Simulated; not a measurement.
# Rh4Lu4Si4, r2SCAN: a self-consistent calculation at fixed positions

Program: an electronic-structure code (development build), plane waves with its own PAW datasets. The cell matches entry 1521567 of the Crystallography Open Database, at 1.019 times its volume per atom.

## Input

Lengths are in Å, energies in eV and positions fractional. Keys for the starting density, mixing and convergence are left out.

```yaml
crystal:
  lattice:
    - [6.7335223, 0.0, 0.0]
    - [0.0, 4.17234845, 0.0]
    - [0.0, 0.0, 7.41180567]
  atoms:
    - { symbol: Rh, position: [0.165, 0.25, 0.564] }
    - { symbol: Rh, position: [0.335, 0.75, 0.064] }
    - { symbol: Rh, position: [0.665, 0.25, 0.936] }
    - { symbol: Rh, position: [0.835, 0.75, 0.436] }
    - { symbol: Lu, position: [0.506, 0.25, 0.308] }
    - { symbol: Lu, position: [0.994, 0.75, 0.808] }
    - { symbol: Lu, position: [0.006, 0.25, 0.192] }
    - { symbol: Lu, position: [0.494, 0.75, 0.692] }
    - { symbol: Si, position: [0.789, 0.25, 0.601] }
    - { symbol: Si, position: [0.711, 0.75, 0.101] }
    - { symbol: Si, position: [0.289, 0.25, 0.899] }
    - { symbol: Si, position: [0.211, 0.75, 0.399] }
kpoints:
  mp_grid: { grid: [3, 4, 3], shift: [0.0, 0.0, 0.0] }
magnetization:
  spin_polarized: false
scf:
  occupations: { method: gaussian, width: 0.0402 }
  lower_state_search: "off"
hamiltonian:
  pseudopotentials: { kind: paw }
  xc: r2scan
basis:
  ecutwfc: 500
```

## Result

- Free energy: -87205.6647 eV per cell, -7267.1387 eV per atom (its zero depends on the PAW datasets)
- Energy extrapolated to zero smearing: -87205.6630 eV per cell
- Valence electrons: 184
- k-points at the start of the run: 12
- Spin: not polarised

Electrons near each atom are the smooth valence density's integral over a sphere (radii in Å: Rh 1.40, Lu 1.40, Si 1.40). The spheres may overlap, only waves up to 11 Å⁻¹ are summed, and the values aren't ionic charges.

| Atom | Electrons |
|---|---|
| Rh 1 | 16.48 |
| Rh 2 | 16.48 |
| Rh 3 | 16.48 |
| Rh 4 | 16.48 |
| Lu 5 | 22.94 |
| Lu 6 | 22.94 |
| Lu 7 | 22.94 |
| Lu 8 | 22.94 |
| Si 9 | 3.65 |
| Si 10 | 3.65 |
| Si 11 | 3.65 |
| Si 12 | 3.65 |

Long-wave Fourier components of the smooth valence density, as its integral over the cell times exp(-iG·r), in electrons:

| h k l | d, Å | Re | Im |
|---|---|---|---|
| 1 0 1 | 4.984 | 1.67 | 0.00 |
| 1 0 -1 | 4.984 | 1.67 | 0.00 |
| 0 0 2 | 3.706 | -20.5 | 0.00 |
| 0 1 1 | 3.636 | -47.6 | 0.00 |
| 0 1 -1 | 3.636 | 47.6 | 0.00 |
| 2 0 0 | 3.367 | 45.1 | 0.00 |
| 1 0 2 | 3.247 | -25.2 | 0.00 |
| 1 0 -2 | 3.247 | 25.2 | 0.00 |
| 1 1 1 | 3.199 | 30.9 | 0.00 |
| 1 1 -1 | 3.199 | 30.9 | 0.00 |
| 1 -1 1 | 3.199 | -30.9 | 0.00 |
| 1 -1 -1 | 3.199 | -30.9 | 0.00 |
| 2 0 1 | 3.065 | 8.76 | 0.00 |
| 2 0 -1 | 3.065 | -8.76 | 0.00 |

This state isn't known to be the ground state.
